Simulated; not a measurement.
# Be8La2, r2SCAN0: a self-consistent calculation at fixed positions

Program: an electronic-structure code (development build), plane waves with its own PAW datasets. The cell is a known structure type with other elements put in, then strained and with its atoms displaced. It was generated, and needn't be a real material.

## Input

Lengths are in Å, energies in eV and positions fractional. Keys for the starting density, mixing and convergence are left out.

```yaml
crystal:
  lattice:
    - [4.100202, -0.04318, -0.028522]
    - [-0.04318, 4.094605, 0.044236]
    - [-0.059685, 0.092569, 8.475606]
  atoms:
    - { symbol: Be, position: [0.002044, 0.005602, 0.991101] }
    - { symbol: Be, position: [0.516147, 0.503039, 0.001317] }
    - { symbol: Be, position: [0.994725, 0.502865, 0.48329] }
    - { symbol: Be, position: [0.502684, 0.99068, 0.512231] }
    - { symbol: La, position: [0.987524, 0.500996, 0.173559] }
    - { symbol: La, position: [0.50634, 0.990005, 0.836982] }
    - { symbol: Be, position: [0.990177, 0.997671, 0.299317] }
    - { symbol: Be, position: [0.488846, 0.50565, 0.302526] }
    - { symbol: Be, position: [0.489091, 0.491335, 0.687146] }
    - { symbol: Be, position: [0.001662, 0.005482, 0.694078] }
kpoints:
  mp_grid: { grid: [3, 3, 1], shift: [0, 0, 0] }
magnetization:
  spin_polarized: false
scf:
  occupations: { method: fermi_dirac }
hamiltonian:
  pseudopotentials: { kind: paw }
  xc: r2scan0
basis:
  ecutwfc: 500
```

## Result

The hybrid ran on the mesh above. Its free energy and density were then corrected to a 5×5×2 mesh, by adding the change that an r2SCAN run showed between the two meshes.

- Free energy: -13259.8740 eV per cell, -1325.9874 eV per atom (its zero depends on the PAW datasets)
- Valence electrons: 38
- k-points at the start of the run: 5
- Spin: not polarised

Electrons near each atom are the smooth valence density's integral over a sphere (radii in Å: Be 1.31, La 1.40). The spheres may overlap, only waves up to 11 Å⁻¹ are summed, and the values aren't ionic charges.

| Atom | Electrons |
|---|---|
| Be 1 | 2.14 |
| Be 2 | 2.14 |
| Be 3 | 1.54 |
| Be 4 | 1.49 |
| La 5 | 8.96 |
| La 6 | 8.92 |
| Be 7 | 2.02 |
| Be 8 | 2.03 |
| Be 9 | 1.86 |
| Be 10 | 1.93 |

Long-wave Fourier components of the smooth valence density, as its integral over the cell times exp(-iG·r), in electrons:

| h k l | d, Å | Re | Im |
|---|---|---|---|
| 0 0 1 | 8.473 | 7.18 | -0.34 |
| 0 0 2 | 4.237 | -5.91 | 0.46 |
| 1 0 0 | 4.099 | 0.00 | 0.80 |
| 0 1 0 | 4.093 | -0.03 | 0.45 |
| 0 1 1 | 3.717 | 0.22 | 10.1 |
| 1 0 -1 | 3.710 | -0.51 | 10.1 |
| 1 0 1 | 3.671 | 0.00 | -9.19 |
| 0 1 -1 | 3.655 | 0.48 | -9.60 |
| 0 1 2 | 2.976 | 0.16 | 6.26 |
| 1 0 -2 | 2.966 | -0.56 | 6.01 |
| 1 -1 0 | 2.927 | -5.43 | 0.15 |
| 1 0 2 | 2.926 | -0.36 | -6.06 |
| 0 1 -2 | 2.913 | 0.59 | -6.13 |
| 1 1 0 | 2.867 | -5.37 | -0.36 |

This state isn't known to be the ground state.
